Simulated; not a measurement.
# PbTiO3, a composed functional: a self-consistent calculation at fixed positions

Program: an electronic-structure code (development build), plane waves with its own PAW datasets. The cell matches entry 2107526 of the Crystallography Open Database, at 0.963 times its volume per atom.

## Input

Lengths are in Å, energies in eV and positions fractional. Keys for the starting density, mixing and convergence are left out.

```yaml
crystal:
  lattice:
    - [3.89379896, 0.0, 0.0]
    - [0.0, 3.89379896, 0.0]
    - [0.0, 0.0, 3.98918148]
  atoms:
    - { symbol: Pb, position: [0.0, 0.0, 0.0], spin: 0.0 }
    - { symbol: Ti, position: [0.5, 0.5, 0.525], spin: 1.0 }
    - { symbol: O, position: [0.5, 0.5, 0.072], spin: 0.0 }
    - { symbol: O, position: [0.5, 0.0, 0.572], spin: 0.0 }
    - { symbol: O, position: [0.0, 0.5, 0.572], spin: 0.0 }
kpoints:
  mp_grid: { grid: [3, 3, 3], shift: [0, 0, 0] }
magnetization:
  spin_polarized: true
scf:
  occupations: { method: fermi_dirac }
hamiltonian:
  pseudopotentials: { kind: paw }
  xc:
    exchange: pbe
    correlation: pbe
    exx: { coeff: 0.411, omega: 0.101 }
basis:
  ecutwfc: 420
```

## Result

The hybrid ran on the mesh above. Its free energy and density were then corrected to a 5×5×5 mesh, by adding the change that a PBE run showed between the two meshes.

- Free energy: -16116.8333 eV per cell, -3223.3667 eV per atom (its zero depends on the PAW datasets)
- Valence electrons: 44
- k-points at the start of the run: 6
- Spin: collinear, with every site's spin moment under 0.01 μB

Electrons near each atom are the smooth valence density's integral over a sphere (radii in Å: Pb 1.40, Ti 1.40, O 0.95). The spheres may overlap, only waves up to 11 Å⁻¹ are summed, and the values aren't ionic charges.

| Atom | Electrons |
|---|---|
| Pb 1 | 11.77 |
| Ti 2 | 11.98 |
| O 3 | 5.79 |
| O 4 | 5.79 |
| O 5 | 5.79 |

Long-wave Fourier components of the smooth valence density, as its integral over the cell times exp(-iG·r), in electrons:

| h k l | d, Å | Re | Im |
|---|---|---|---|
| 0 0 1 | 3.989 | -3.69 | 3.54 |
| 0 1 0 | 3.894 | -4.28 | 0.00 |
| 1 0 0 | 3.894 | -4.28 | 0.00 |
| 0 1 1 | 2.786 | 9.56 | 0.85 |
| 0 1 -1 | 2.786 | 9.56 | -0.85 |
| 1 0 1 | 2.786 | 9.56 | 0.85 |
| 1 0 -1 | 2.786 | 9.56 | -0.85 |
| 1 1 0 | 2.753 | 9.07 | 0.00 |
| 1 -1 0 | 2.753 | 9.07 | 0.00 |
| 1 1 1 | 2.266 | 9.59 | -3.90 |
| 1 1 -1 | 2.266 | 9.59 | 3.90 |
| 1 -1 1 | 2.266 | 9.59 | -3.90 |
| 1 -1 -1 | 2.266 | 9.59 | 3.90 |
| 0 0 2 | 1.995 | 14.4 | -8.69 |

This state isn't known to be the ground state.
